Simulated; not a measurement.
# AgLa2, PBE: a self-consistent calculation at fixed positions

Program: an electronic-structure code (development build), plane waves with its own PAW datasets. The cell is a known structure type with other elements put in, at an estimated volume. It was generated, and needn't be a real material.

## Input

Lengths are in Å, energies in eV and positions fractional. Keys for the starting density, mixing and convergence are left out.

```yaml
crystal:
  lattice:
    - [0.0, 3.764954, 0.0]
    - [3.764954, 0.0, 0.0]
    - [1.882477, 1.882477, -6.404822]
  atoms:
    - { symbol: Ag, position: [0.0, 0.0, 0.0] }
    - { symbol: La, position: [0.33, 0.33, 0.34] }
    - { symbol: La, position: [0.67, 0.67, 0.66] }
kpoints:
  mp_grid: { grid: [5, 5, 3], shift: [0.5, 0.5, 0.5] }
magnetization:
  spin_polarized: false
scf:
  occupations: { method: fermi_dirac }
  lower_state_search: "off"
hamiltonian:
  pseudopotentials: { kind: paw }
  xc: pbe
basis:
  ecutwfc: 420
```

## Result

- Free energy: -20090.8400 eV per cell, -6696.9467 eV per atom (its zero depends on the PAW datasets)
- Energy extrapolated to zero smearing: -20090.7686 eV per cell
- Valence electrons: 41
- k-points at the start of the run: 24
- Spin: not polarised

Electrons near each atom are the smooth valence density's integral over a sphere (radii in Å: Ag 1.40, La 1.40). The spheres may overlap, only waves up to 11 Å⁻¹ are summed, and the values aren't ionic charges.

| Atom | Electrons |
|---|---|
| Ag 1 | 17.97 |
| La 2 | 8.32 |
| La 3 | 8.32 |

Long-wave Fourier components of the smooth valence density, as its integral over the cell times exp(-iG·r), in electrons:

| h k l | d, Å | Re | Im |
|---|---|---|---|
| 0 0 1 | 6.405 | 8.08 | 0.00 |
| 0 1 0 | 3.612 | 9.21 | 0.00 |
| 0 1 1 | 3.612 | 9.21 | 0.00 |
| 1 0 0 | 3.612 | 9.21 | 0.00 |
| 1 0 1 | 3.612 | 9.21 | 0.00 |
| 0 0 2 | 3.202 | 9.50 | 0.00 |
| 0 1 2 | 2.824 | 19.1 | 0.00 |
| 0 1 -1 | 2.824 | 19.1 | 0.00 |
| 1 0 2 | 2.824 | 19.1 | 0.00 |
| 1 0 -1 | 2.824 | 19.1 | 0.00 |
| 1 1 1 | 2.662 | 17.7 | 0.00 |
| 1 -1 0 | 2.662 | 17.7 | 0.00 |
| 1 1 0 | 2.458 | 7.81 | 0.00 |
| 1 1 2 | 2.458 | 7.81 | 0.00 |

This state isn't known to be the ground state.
